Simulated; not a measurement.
# FAu2S4Sb, PBE: a self-consistent calculation at fixed positions

Program: an electronic-structure code (development build), plane waves with its own PAW datasets. The cell is a known structure type with other elements put in, at an estimated volume. It was generated, and needn't be a real material.

## Input

Lengths are in Å, energies in eV and positions fractional. Keys for the starting density, mixing and convergence are left out.

```yaml
crystal:
  lattice:
    - [-3.279078, 3.279078, 4.018132]
    - [3.279078, -3.279078, 4.018132]
    - [3.279078, 3.279078, -4.018132]
  atoms:
    - { symbol: F, position: [0.0, 0.0, 0.0] }
    - { symbol: Au, position: [0.75, 0.25, 0.5] }
    - { symbol: Au, position: [0.25, 0.75, 0.5] }
    - { symbol: S, position: [0.857, 0.459, 0.0] }
    - { symbol: S, position: [0.541, 0.541, 0.398] }
    - { symbol: S, position: [0.459, 0.857, 0.0] }
    - { symbol: S, position: [0.143, 0.143, 0.602] }
    - { symbol: Sb, position: [0.5, 0.5, 0.0] }
kpoints:
  mp_grid: { grid: [4, 4, 4], shift: [0.0, 0.0, 0.0] }
magnetization:
  spin_polarized: false
scf:
  occupations: { method: fermi_dirac, width: 0.021 }
  lower_state_search: "off"
hamiltonian:
  pseudopotentials: { kind: paw }
  xc: pbe
basis:
  ecutwfc: 420
```

## Result

- Free energy: -37195.4428 eV per cell, -4649.4304 eV per atom (its zero depends on the PAW datasets)
- Energy extrapolated to zero smearing: -37195.4360 eV per cell
- Valence electrons: 84
- k-points at the start of the run: 13
- Spin: not polarised

Electrons near each atom are the smooth valence density's integral over a sphere (radii in Å: F 0.96, Au 1.40, S 1.32, Sb 1.40). The spheres may overlap, only waves up to 11 Å⁻¹ are summed, and the values aren't ionic charges.

| Atom | Electrons |
|---|---|
| F 1 | 6.53 |
| Au 2 | 17.79 |
| Au 3 | 17.79 |
| S 4 | 5.43 |
| S 5 | 5.43 |
| S 6 | 5.43 |
| S 7 | 5.43 |
| Sb 8 | 13.68 |

Long-wave Fourier components of the smooth valence density, as its integral over the cell times exp(-iG·r), in electrons:

| h k l | d, Å | Re | Im |
|---|---|---|---|
| 0 1 0 | 5.081 | -8.25 | 0.00 |
| 0 1 -1 | 5.081 | -8.25 | 0.00 |
| 1 0 0 | 5.081 | -8.25 | 0.00 |
| 1 0 -1 | 5.081 | -8.25 | 0.00 |
| 0 0 1 | 4.637 | -10.7 | 0.00 |
| 1 -1 0 | 4.637 | -10.7 | 0.00 |
| 1 1 -1 | 4.018 | -17.3 | 0.00 |
| 1 -1 1 | 3.279 | 30.9 | 0.00 |
| 1 -1 -1 | 3.279 | 30.9 | 0.00 |
| 0 2 -1 | 3.037 | 37.5 | 8.74 |
| 1 1 0 | 3.037 | 37.5 | -8.74 |
| 1 1 -2 | 3.037 | 37.5 | -8.74 |
| 2 0 -1 | 3.037 | 37.5 | 8.74 |
| 0 1 1 | 2.755 | -1.79 | 4.38 |

This state isn't known to be the ground state.
